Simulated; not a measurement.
# Sr2SbTaO6, PBE with spin-orbit coupling: a self-consistent calculation at fixed positions

Program: an electronic-structure code (development build), plane waves with its own PAW datasets. The cell is a known structure type with other elements put in, then strained and with its atoms displaced. It was generated, and needn't be a real material.

## Input

Lengths are in Å, energies in eV and positions fractional. Keys for the starting density, mixing and convergence are left out.

```yaml
crystal:
  lattice:
    - [0.146721, 5.454764, 0.115467]
    - [5.610753, 0.146721, -0.047696]
    - [2.91343, 2.716754, -4.10436]
  atoms:
    - { symbol: Sr, position: [0.263287, 0.75551, 0.48065] }
    - { symbol: Sr, position: [0.762549, 0.257277, 0.483877] }
    - { symbol: Sb, position: [0.003165, 0.995472, 0.007021] }
    - { symbol: Ta, position: [0.504076, 0.493939, 0.006176] }
    - { symbol: O, position: [0.768798, 0.772458, 0.462724] }
    - { symbol: O, position: [0.226918, 0.227287, 0.543128] }
    - { symbol: O, position: [0.267074, 0.268886, 0.949396] }
    - { symbol: O, position: [0.259832, 0.778824, 0.957531] }
    - { symbol: O, position: [0.781689, 0.778598, 0.957438] }
    - { symbol: O, position: [0.780113, 0.265704, 0.957636] }
kpoints:
  mp_grid: { grid: [4, 4, 4], shift: [0.5, 0.5, 0.0] }
magnetization:
  noncollinear: true
  spin_orbit: true
scf:
  occupations: { method: fermi_dirac, width: 0.0532 }
hamiltonian:
  pseudopotentials: { kind: paw_fr }
  xc: pbe
basis:
  ecutwfc: 420
```

## Result

- Free energy: -26940.5915 eV per cell, -2694.0591 eV per atom (its zero depends on the PAW datasets)
- Energy extrapolated to zero smearing: -26940.5647 eV per cell
- Valence electrons: 84
- k-points at the start of the run: 32
- Spin: spinor wavefunctions, with every site's spin moment under 0.01 μB

Electrons near each atom are the smooth valence density's integral over a sphere (radii in Å: Sr 1.40, Sb 1.40, Ta 1.40, O 0.95). The spheres may overlap, only waves up to 11 Å⁻¹ are summed, and the values aren't ionic charges.

| Atom | Electrons |
|---|---|
| Sr 1 | 8.07 |
| Sr 2 | 8.07 |
| Sb 3 | 14.81 |
| Ta 4 | 11.68 |
| O 5 | 5.79 |
| O 6 | 5.78 |
| O 7 | 5.79 |
| O 8 | 5.89 |
| O 9 | 5.79 |
| O 10 | 5.88 |

Long-wave Fourier components of the smooth valence density, as its integral over the cell times exp(-iG·r), in electrons:

| h k l | d, Å | Re | Im |
|---|---|---|---|
| 0 1 1 | 4.680 | 4.45 | 0.00 |
| 1 0 0 | 4.639 | 4.56 | -0.15 |
| 0 1 0 | 4.600 | 4.23 | -0.16 |
| 1 0 1 | 4.463 | 4.66 | 0.08 |
| 0 0 1 | 4.135 | 16.8 | 3.75 |
| 1 1 1 | 4.014 | 17.2 | -0.42 |
| 1 -1 0 | 3.805 | 17.0 | -0.61 |
| 1 1 0 | 2.906 | 15.3 | -0.70 |
| 1 -1 -1 | 2.861 | 14.8 | -2.15 |
| 1 1 2 | 2.855 | 14.7 | -0.17 |
| 0 2 1 | 2.802 | 14.3 | 0.62 |
| 1 -1 1 | 2.743 | 13.9 | -0.72 |
| 2 0 1 | 2.723 | 13.7 | -1.58 |
| 1 0 -1 | 2.502 | 0.01 | -0.25 |

A later search on this cell and these settings reached a state 12 meV per atom lower, so the state above isn't the ground state.
